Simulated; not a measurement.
# Se4O8, r2SCAN: a self-consistent calculation at fixed positions

Program: an electronic-structure code (development build), plane waves with its own PAW datasets. The cell is a known structure type with other elements put in, at an estimated volume. It was generated, and needn't be a real material.

## Input

Lengths are in Å, energies in eV and positions fractional. Keys for the starting density, mixing and convergence are left out.

```yaml
crystal:
  lattice:
    - [4.597133, 0.0, 0.0]
    - [0.0, 4.597133, 0.0]
    - [0.0, 0.0, 7.275339]
  atoms:
    - { symbol: Se, position: [0.0279, 0.0279, 0.0] }
    - { symbol: Se, position: [0.4721, 0.5279, 0.25] }
    - { symbol: Se, position: [0.9721, 0.9721, 0.5] }
    - { symbol: Se, position: [0.5279, 0.4721, 0.75] }
    - { symbol: O, position: [0.145, 0.262, 0.187] }
    - { symbol: O, position: [0.238, 0.645, 0.437] }
    - { symbol: O, position: [0.855, 0.738, 0.687] }
    - { symbol: O, position: [0.762, 0.355, 0.937] }
    - { symbol: O, position: [0.645, 0.238, 0.563] }
    - { symbol: O, position: [0.738, 0.855, 0.313] }
    - { symbol: O, position: [0.355, 0.762, 0.063] }
    - { symbol: O, position: [0.262, 0.145, 0.813] }
kpoints:
  mp_grid: { grid: [4, 4, 3], shift: [0.5, 0.5, 0.0] }
magnetization:
  spin_polarized: false
scf:
  occupations: { method: fermi_dirac }
  lower_state_search: "off"
hamiltonian:
  pseudopotentials: { kind: paw }
  xc: r2scan
basis:
  ecutwfc: 500
```

## Result

- Free energy: -26446.3056 eV per cell, -2203.8588 eV per atom (its zero depends on the PAW datasets)
- Energy extrapolated to zero smearing: -26446.3056 eV per cell
- Valence electrons: 112
- k-points at the start of the run: 6
- Spin: not polarised

Electrons near each atom are the smooth valence density's integral over a sphere (radii in Å: Se 1.40, O 0.95). The spheres may overlap, only waves up to 11 Å⁻¹ are summed, and the values aren't ionic charges.

| Atom | Electrons |
|---|---|
| Se 1 | 15.55 |
| Se 2 | 15.55 |
| Se 3 | 15.55 |
| Se 4 | 15.55 |
| O 5 | 5.70 |
| O 6 | 5.70 |
| O 7 | 5.70 |
| O 8 | 5.70 |
| O 9 | 5.70 |
| O 10 | 5.70 |
| O 11 | 5.70 |
| O 12 | 5.70 |

Long-wave Fourier components of the smooth valence density, as the integral over the cell of the density times exp(-iG·r), in electrons:

| h k l | d, Å | Re | Im |
|---|---|---|---|
| 0 1 1 | 3.886 | 9.14 | -9.14 |
| 0 1 -1 | 3.886 | -9.14 | -9.14 |
| 1 0 1 | 3.886 | -9.14 | -9.14 |
| 1 0 -1 | 3.886 | 9.14 | -9.14 |
| 1 1 0 | 3.251 | 41.0 | 0.00 |
| 1 -1 0 | 3.251 | 41.0 | 0.00 |
| 1 1 1 | 2.968 | 0.00 | -21.6 |
| 1 1 -1 | 2.968 | 0.00 | -21.6 |
| 1 -1 1 | 2.968 | 21.6 | 0.00 |
| 1 -1 -1 | 2.968 | -21.6 | 0.00 |
| 0 1 2 | 2.853 | 33.8 | 0.00 |
| 0 1 -2 | 2.853 | 33.8 | 0.00 |
| 1 0 2 | 2.853 | 33.8 | 0.00 |
| 1 0 -2 | 2.853 | 33.8 | 0.00 |

This state isn't known to be the ground state.
